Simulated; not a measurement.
# Cr2Sb2, r2SCAN0: a self-consistent calculation at fixed positions

Program: an electronic-structure code (development build), plane waves with its own PAW datasets. The cell matches entry 9008889 of the Crystallography Open Database, at 0.992 times its volume per atom.

## Input

Lengths are in Å, energies in eV and positions fractional. Keys for the starting density, mixing and convergence are left out.

```yaml
crystal:
  lattice:
    - [2.048806, 3.548634, 0.0]
    - [-2.048806, 3.548634, 0.0]
    - [0.0, 0.0, 5.426245]
  atoms:
    - { symbol: Cr, position: [0.0, 0.0, 0.0] }
    - { symbol: Cr, position: [0.0, 0.0, 0.5] }
    - { symbol: Sb, position: [0.33333, 0.33334, 0.25] }
    - { symbol: Sb, position: [0.66666, 0.66667, 0.75] }
kpoints:
  mp_grid: { grid: [3, 3, 2], shift: [0, 0, 0] }
magnetization:
  spin_polarized: false
scf:
  occupations: { method: fermi_dirac }
hamiltonian:
  pseudopotentials: { kind: paw }
  xc: r2scan0
basis:
  ecutwfc: 500
```

## Result

The hybrid ran on the mesh above. Its free energy and density were then corrected to a 5×5×4 mesh, by adding the change that an r2SCAN run showed between the two meshes.

- Free energy: -19754.7724 eV per cell, -4938.6931 eV per atom (its zero depends on the PAW datasets)
- Valence electrons: 58
- k-points at the start of the run: 6
- Spin: not polarised

Electrons near each atom are the smooth valence density's integral over a sphere (radii in Å: Cr 1.40, Sb 1.40). The spheres may overlap, only waves up to 11 Å⁻¹ are summed, and the values aren't ionic charges.

| Atom | Electrons |
|---|---|
| Cr 1 | 13.38 |
| Cr 2 | 13.38 |
| Sb 3 | 13.22 |
| Sb 4 | 13.22 |

Long-wave Fourier components of the smooth valence density, as its integral over the cell times exp(-iG·r), in electrons:

| h k l | d, Å | Re | Im |
|---|---|---|---|
| 1 1 0 | 3.549 | 10.7 | 0.00 |
| 0 1 0 | 3.549 | 10.7 | 0.00 |
| 1 0 0 | 3.549 | 10.7 | 0.00 |
| 1 1 1 | 2.970 | 15.2 | 0.00 |
| 1 1 -1 | 2.970 | -15.2 | 0.00 |
| 0 1 1 | 2.970 | -15.2 | 0.00 |
| 0 1 -1 | 2.970 | 15.2 | 0.00 |
| 1 0 1 | 2.970 | -15.2 | 0.00 |
| 1 0 -1 | 2.970 | 15.2 | 0.00 |
| 0 0 2 | 2.713 | 0.95 | 0.00 |
| 0 1 2 | 2.155 | 20.5 | 0.00 |
| 0 1 -2 | 2.155 | 20.5 | 0.00 |
| 1 0 2 | 2.155 | 20.5 | 0.00 |
| 1 0 -2 | 2.155 | 20.5 | 0.00 |

This state isn't known to be the ground state.
